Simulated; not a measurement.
# V2O2Cl2, HSE06: a self-consistent calculation at fixed positions

Program: an electronic-structure code (development build), plane waves with its own PAW datasets. The cell is a known structure type with other elements put in, at an estimated volume. It was generated, and needn't be a real material.

## Input

Lengths are in Å, energies in eV and positions fractional. Keys for the starting density, mixing and convergence are left out.

```yaml
crystal:
  lattice:
    - [3.779405, 0.0, 0.0]
    - [0.0, 3.16206, 0.0]
    - [0.0, 0.0, 8.179091]
  atoms:
    - { symbol: V, position: [0.25, 0.25, 0.102], spin: 2.0 }
    - { symbol: V, position: [0.75, 0.75, 0.898], spin: -2.0 }
    - { symbol: O, position: [0.25, 0.75, 0.965] }
    - { symbol: O, position: [0.75, 0.25, 0.035] }
    - { symbol: Cl, position: [0.25, 0.75, 0.32] }
    - { symbol: Cl, position: [0.75, 0.25, 0.68] }
kpoints:
  mp_grid: { grid: [5, 6, 3], shift: [0, 0, 0] }
magnetization:
  spin_polarized: true
scf:
  occupations: { method: fermi_dirac }
hamiltonian:
  pseudopotentials: { kind: paw }
  xc: hse06
basis:
  ecutwfc: 420
```

## Result

- Free energy: -9124.8425 eV per cell, -1520.8071 eV per atom (its zero depends on the PAW datasets)
- Energy extrapolated to zero smearing: -9124.8425 eV per cell
- Valence electrons: 52
- k-points at the start of the run: 24
- Spin: collinear
- Total spin moment of the cell: about 0.0 μB

Electrons near each atom are the smooth valence density's integral over a sphere (radii in Å: V 1.40, O 0.95, Cl 1.28). The spheres may overlap, only waves up to 11 Å⁻¹ are summed, and the values aren't ionic charges. The spin moments are the program's own, from other spheres that don't overlap.

| Atom | Electrons | Spin moment, μB |
|---|---|---|
| V 1 | 12.88 | 1.48 |
| V 2 | 12.88 | -1.48 |
| O 3 | 5.91 | 0.03 |
| O 4 | 5.91 | -0.03 |
| Cl 5 | 6.30 | 0.01 |
| Cl 6 | 6.30 | -0.01 |

Long-wave Fourier components of the smooth valence density, as its integral over the cell times exp(-iG·r), in electrons:

| h k l | d, Å | Re | Im |
|---|---|---|---|
| 0 0 1 | 8.179 | 25.0 | 0.00 |
| 0 0 2 | 4.090 | 8.78 | 0.00 |
| 1 0 1 | 3.431 | -16.1 | 0.00 |
| 1 0 -1 | 3.431 | 16.1 | 0.00 |
| 0 1 1 | 2.949 | -5.31 | 0.00 |
| 0 1 -1 | 2.949 | 5.31 | 0.00 |
| 1 0 2 | 2.776 | -6.66 | 0.00 |
| 1 0 -2 | 2.776 | 6.66 | 0.00 |
| 0 0 3 | 2.726 | 7.32 | 0.00 |
| 0 1 2 | 2.502 | -20.9 | 0.00 |
| 0 1 -2 | 2.502 | 20.9 | 0.00 |
| 1 1 0 | 2.425 | -1.46 | 0.00 |
| 1 -1 0 | 2.425 | 1.46 | 0.00 |
| 1 1 1 | 2.325 | -5.35 | 0.00 |

This state isn't known to be the ground state. A hybrid can settle in a wrong state on a partly filled d or f shell, so these values are doubtful.
